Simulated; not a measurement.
# Be2C, r2SCAN: a self-consistent calculation at fixed positions

Program: an electronic-structure code (development build), plane waves with its own PAW datasets. The cell matches entry 9009053 of the Crystallography Open Database, at 1.010 times its volume per atom.

## Input

Lengths are in Å, energies in eV and positions fractional. Keys for the starting density, mixing and convergence are left out.

```yaml
crystal:
  lattice:
    - [0.0, 2.171946, 2.171946]
    - [2.171946, 0.0, 2.171946]
    - [2.171946, 2.171946, 0.0]
  atoms:
    - { symbol: Be, position: [0.25, 0.25, 0.25] }
    - { symbol: Be, position: [0.75, 0.75, 0.75] }
    - { symbol: C, position: [0.0, 0.0, 0.0] }
kpoints:
  mp_grid: { grid: [7, 7, 7], shift: [0.0, 0.0, 0.0] }
magnetization:
  spin_polarized: false
scf:
  occupations: { method: fermi_dirac }
  lower_state_search: "off"
hamiltonian:
  pseudopotentials: { kind: paw }
  xc: r2scan
basis:
  ecutwfc: 500
```

## Result

- Free energy: -439.2033 eV per cell, -146.4011 eV per atom (its zero depends on the PAW datasets)
- Energy extrapolated to zero smearing: -439.2033 eV per cell
- Valence electrons: 8
- k-points at the start of the run: 20
- Spin: not polarised

Electrons near each atom are the smooth valence density's integral over a sphere (radii in Å: Be 1.31, C 1.06). The spheres may overlap, only waves up to 11 Å⁻¹ are summed, and the values aren't ionic charges.

| Atom | Electrons |
|---|---|
| Be 1 | 3.10 |
| Be 2 | 3.10 |
| C 3 | 4.20 |

Long-wave Fourier components of the smooth valence density, as its integral over the cell times exp(-iG·r), in electrons:

| h k l | d, Å | Re | Im |
|---|---|---|---|
| 0 0 1 | 2.508 | 2.03 | 0.00 |
| 0 1 0 | 2.508 | 2.03 | 0.00 |
| 1 0 0 | 2.508 | 2.03 | 0.00 |
| 1 1 1 | 2.508 | 2.03 | 0.00 |
| 0 1 1 | 2.172 | 1.18 | 0.00 |
| 1 0 1 | 2.172 | 1.18 | 0.00 |
| 1 1 0 | 2.172 | 1.18 | 0.00 |
| 0 1 -1 | 1.536 | 0.35 | 0.00 |
| 1 0 -1 | 1.536 | 0.35 | 0.00 |
| 1 1 2 | 1.536 | 0.35 | 0.00 |
| 1 2 1 | 1.536 | 0.35 | 0.00 |
| 1 -1 0 | 1.536 | 0.35 | 0.00 |
| 2 1 1 | 1.536 | 0.35 | 0.00 |
| 0 1 2 | 1.310 | 0.14 | 0.00 |

This state isn't known to be the ground state.
